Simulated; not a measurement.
# Cu2N2Br2, PBE +U: a self-consistent calculation at fixed positions

Program: an electronic-structure code (development build), plane waves with its own PAW datasets. The cell is a known structure type with other elements put in, at an estimated volume. It was generated, and needn't be a real material.

## Input

Lengths are in Å, energies in eV and positions fractional. Keys for the starting density, mixing and convergence are left out.

```yaml
crystal:
  lattice:
    - [3.879987, 0.0, 0.0]
    - [0.0, 3.308906, 0.0]
    - [0.0, 0.0, 8.232251]
  atoms:
    - { symbol: Cu, position: [0.0, 0.5, 0.08] }
    - { symbol: Cu, position: [0.5, 0.0, 0.92] }
    - { symbol: "N", position: [0.0, 0.0, 0.95] }
    - { symbol: "N", position: [0.5, 0.5, 0.05] }
    - { symbol: Br, position: [0.0, 0.0, 0.33] }
    - { symbol: Br, position: [0.5, 0.5, 0.67] }
kpoints:
  mp_grid: { grid: [5, 5, 3], shift: [0.5, 0.0, 0.0] }
magnetization:
  spin_polarized: true
scf:
  occupations: { method: fermi_dirac }
hamiltonian:
  pseudopotentials: { kind: paw }
  xc: pbe
  hubbard:
    projectors: all-electron-ortho-atomic
    sites: [{ species: Cu, l: d, u: 4.34, j: 0.45 }]
    double_counting: amf
basis:
  ecutwfc: 420
```

## Result

- Free energy: -19580.0469 eV per cell, -3263.3411 eV per atom (its zero depends on the PAW datasets)
- Energy extrapolated to zero smearing: -19579.9682 eV per cell
- Valence electrons: 62
- k-points at the start of the run: 18
- Spin: collinear
- Total spin moment of the cell: about 1.2 μB

Electrons near each atom are the smooth valence density's integral over a sphere (radii in Å: Cu 1.40, N 1.02, Br 1.40). The spheres may overlap, only waves up to 11 Å⁻¹ are summed, and the values aren't ionic charges. The spin moments are the program's own, from other spheres that don't overlap.

| Atom | Electrons | Spin moment, μB |
|---|---|---|
| Cu 1 | 19.16 | 0.10 |
| Cu 2 | 19.16 | 0.10 |
| N 3 | 4.69 | 0.25 |
| N 4 | 4.69 | 0.25 |
| Br 5 | 5.94 | 0.14 |
| Br 6 | 5.94 | 0.14 |

Long-wave Fourier components of the smooth valence density, as its integral over the cell times exp(-iG·r), in electrons:

| h k l | d, Å | Re | Im |
|---|---|---|---|
| 0 0 1 | 8.232 | 34.8 | 0.00 |
| 0 0 2 | 4.116 | 19.1 | 0.00 |
| 1 0 1 | 3.510 | 0.00 | -18.7 |
| 1 0 -1 | 3.510 | 0.00 | 18.7 |
| 0 1 1 | 3.070 | 0.00 | 10.9 |
| 0 1 -1 | 3.070 | 0.00 | -10.9 |
| 1 0 2 | 2.823 | 0.00 | -15.8 |
| 1 0 -2 | 2.823 | 0.00 | 15.8 |
| 0 0 3 | 2.744 | 10.2 | 0.00 |
| 0 1 2 | 2.579 | 0.00 | 29.4 |
| 0 1 -2 | 2.579 | 0.00 | -29.4 |
| 1 1 0 | 2.518 | -17.1 | 0.00 |
| 1 -1 0 | 2.518 | -17.1 | 0.00 |
| 1 1 1 | 2.408 | -19.0 | 0.00 |

This state isn't known to be the ground state.
